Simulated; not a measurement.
# Be2Ir4Si4, a composed functional: a self-consistent calculation at fixed positions

Program: an electronic-structure code (development build), plane waves with its own PAW datasets. The cell is a known structure type with other elements put in, at an estimated volume. It was generated, and needn't be a real material.

## Input

Lengths are in Å, energies in eV and positions fractional. Keys for the starting density, mixing and convergence are left out.

```yaml
crystal:
  lattice:
    - [3.741772, 0.0, 0.0]
    - [0.0, 3.741772, 0.0]
    - [0.0, 0.0, 8.980803]
  atoms:
    - { symbol: Be, position: [0.25, 0.25, 0.7474] }
    - { symbol: Be, position: [0.75, 0.75, 0.2526] }
    - { symbol: Ir, position: [0.25, 0.25, 0.3724] }
    - { symbol: Ir, position: [0.75, 0.75, 0.6276] }
    - { symbol: Si, position: [0.75, 0.25, 0.5] }
    - { symbol: Si, position: [0.25, 0.75, 0.5] }
    - { symbol: Si, position: [0.25, 0.25, 0.1328] }
    - { symbol: Si, position: [0.75, 0.75, 0.8672] }
    - { symbol: Ir, position: [0.75, 0.25, 0.0] }
    - { symbol: Ir, position: [0.25, 0.75, 0.0] }
kpoints:
  mp_grid: { grid: [5, 5, 2], shift: [0.5, 0.5, 0.0] }
magnetization:
  spin_polarized: false
scf:
  occupations: { method: fermi_dirac }
  lower_state_search: "off"
hamiltonian:
  pseudopotentials: { kind: paw }
  xc: { exchange: r2scan, correlation: pbe }
basis:
  ecutwfc: 500
```

## Result

- Free energy: -50526.5700 eV per cell, -5052.6570 eV per atom (its zero depends on the PAW datasets)
- Energy extrapolated to zero smearing: -50526.5295 eV per cell
- Valence electrons: 88
- k-points at the start of the run: 12
- Spin: not polarised

Electrons near each atom are the smooth valence density's integral over a sphere (radii in Å: Be 1.31, Ir 1.40, Si 1.40). The spheres may overlap, only waves up to 11 Å⁻¹ are summed, and the values aren't ionic charges.

| Atom | Electrons |
|---|---|
| Be 1 | 1.42 |
| Be 2 | 1.42 |
| Ir 3 | 17.11 |
| Ir 4 | 17.11 |
| Si 5 | 5.15 |
| Si 6 | 5.15 |
| Si 7 | 5.34 |
| Si 8 | 5.34 |
| Ir 9 | 16.99 |
| Ir 10 | 16.99 |

Long-wave Fourier components of the smooth valence density, as its integral over the cell times exp(-iG·r), in electrons:

| h k l | d, Å | Re | Im |
|---|---|---|---|
| 0 0 1 | 8.981 | 7.36 | 0.00 |
| 0 0 2 | 4.490 | 27.7 | 0.00 |
| 0 1 1 | 3.454 | -17.3 | 0.00 |
| 0 1 -1 | 3.454 | 17.3 | 0.00 |
| 1 0 1 | 3.454 | -17.3 | 0.00 |
| 1 0 -1 | 3.454 | 17.3 | 0.00 |
| 0 0 3 | 2.994 | 31.0 | 0.00 |
| 0 1 2 | 2.875 | 17.2 | 0.00 |
| 0 1 -2 | 2.875 | -17.2 | 0.00 |
| 1 0 2 | 2.875 | 17.2 | 0.00 |
| 1 0 -2 | 2.875 | -17.2 | 0.00 |
| 1 1 0 | 2.646 | -0.36 | 0.00 |
| 1 -1 0 | 2.646 | 0.36 | 0.00 |
| 1 1 1 | 2.538 | 26.2 | 0.00 |

This state isn't known to be the ground state.
